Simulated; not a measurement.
# O4Ta4N4, r2SCAN: a self-consistent calculation at fixed positions

Program: an electronic-structure code (development build), plane waves with its own PAW datasets. The cell is a slab in vacuum. It was generated, and needn't be a real material.

## Input

Lengths are in Å, energies in eV and positions fractional. Keys for the starting density, mixing and convergence are left out.

```yaml
crystal:
  lattice:
    - [5.138252, 0.0, 0.0]
    - [0.012957, -5.294535, 0.0]
    - [0.0, 0.0, 12.870865]
  atoms:
    - { symbol: O, position: [0.681278, 0.287024, 0.102699] }
    - { symbol: O, position: [0.15236, 0.102778, 0.051891] }
    - { symbol: O, position: [0.308545, 0.618065, 0.05311] }
    - { symbol: O, position: [0.816211, 0.800815, 0.08741] }
    - { symbol: Ta, position: [0.980134, 0.102479, 0.182524] }
    - { symbol: Ta, position: [0.479486, 0.119921, 0.344772] }
    - { symbol: Ta, position: [0.072056, 0.642555, 0.316252] }
    - { symbol: Ta, position: [0.523651, 0.640652, 0.182656] }
    - { symbol: "N", position: [0.243272, 0.3812, 0.246508] }
    - { symbol: "N", position: [0.779865, 0.899373, 0.293552] }
    - { symbol: "N", position: [0.767708, 0.399034, 0.28301] }
    - { symbol: "N", position: [0.232268, 0.852586, 0.224777] }
kpoints:
  mp_grid: { grid: [4, 4, 1], shift: [0.0, 0.5, 0.0] }
magnetization:
  spin_polarized: false
scf:
  occupations: { method: fermi_dirac }
  lower_state_search: "off"
hamiltonian:
  pseudopotentials: { kind: paw }
  xc: r2scan
basis:
  ecutwfc: 500
```

## Result

- Free energy: -43584.5068 eV per cell, -3632.0422 eV per atom (its zero depends on the PAW datasets)
- Energy extrapolated to zero smearing: -43584.3332 eV per cell
- Valence electrons: 96
- k-points at the start of the run: 8
- Spin: not polarised

Electrons near each atom are the smooth valence density's integral over a sphere (radii in Å: O 0.95, Ta 1.40, N 1.02). The spheres may overlap, only waves up to 11 Å⁻¹ are summed, and the values aren't ionic charges.

| Atom | Electrons |
|---|---|
| O 1 | 5.50 |
| O 2 | 5.45 |
| O 3 | 5.38 |
| O 4 | 5.51 |
| Ta 5 | 11.86 |
| Ta 6 | 10.94 |
| Ta 7 | 12.11 |
| Ta 8 | 11.52 |
| N 9 | 5.18 |
| N 10 | 5.11 |
| N 11 | 4.94 |
| N 12 | 5.43 |

Long-wave Fourier components of the smooth valence density, as the integral over the cell of the density times exp(-iG·r), in electrons:

| h k l | d, Å | Re | Im |
|---|---|---|---|
| 0 0 1 | 12.871 | 18.1 | -73.6 |
| 0 0 2 | 6.435 | -29.6 | -12.8 |
| 0 1 0 | 5.295 | 2.80 | 3.60 |
| 1 0 0 | 5.138 | 2.27 | -2.54 |
| 0 1 1 | 4.896 | 3.16 | 0.81 |
| 0 1 -1 | 4.896 | -2.97 | 3.26 |
| 1 0 1 | 4.772 | 2.56 | -2.25 |
| 1 0 -1 | 4.772 | 2.93 | 2.01 |
| 0 0 3 | 4.290 | 7.32 | 1.96 |
| 0 1 2 | 4.089 | 3.83 | -2.28 |
| 0 1 -2 | 4.089 | 0.05 | -2.36 |
| 1 0 2 | 4.015 | 0.92 | -3.70 |
| 1 0 -2 | 4.015 | -5.91 | 0.64 |
| 1 1 0 | 3.692 | 9.28 | 4.07 |

This state isn't known to be the ground state.
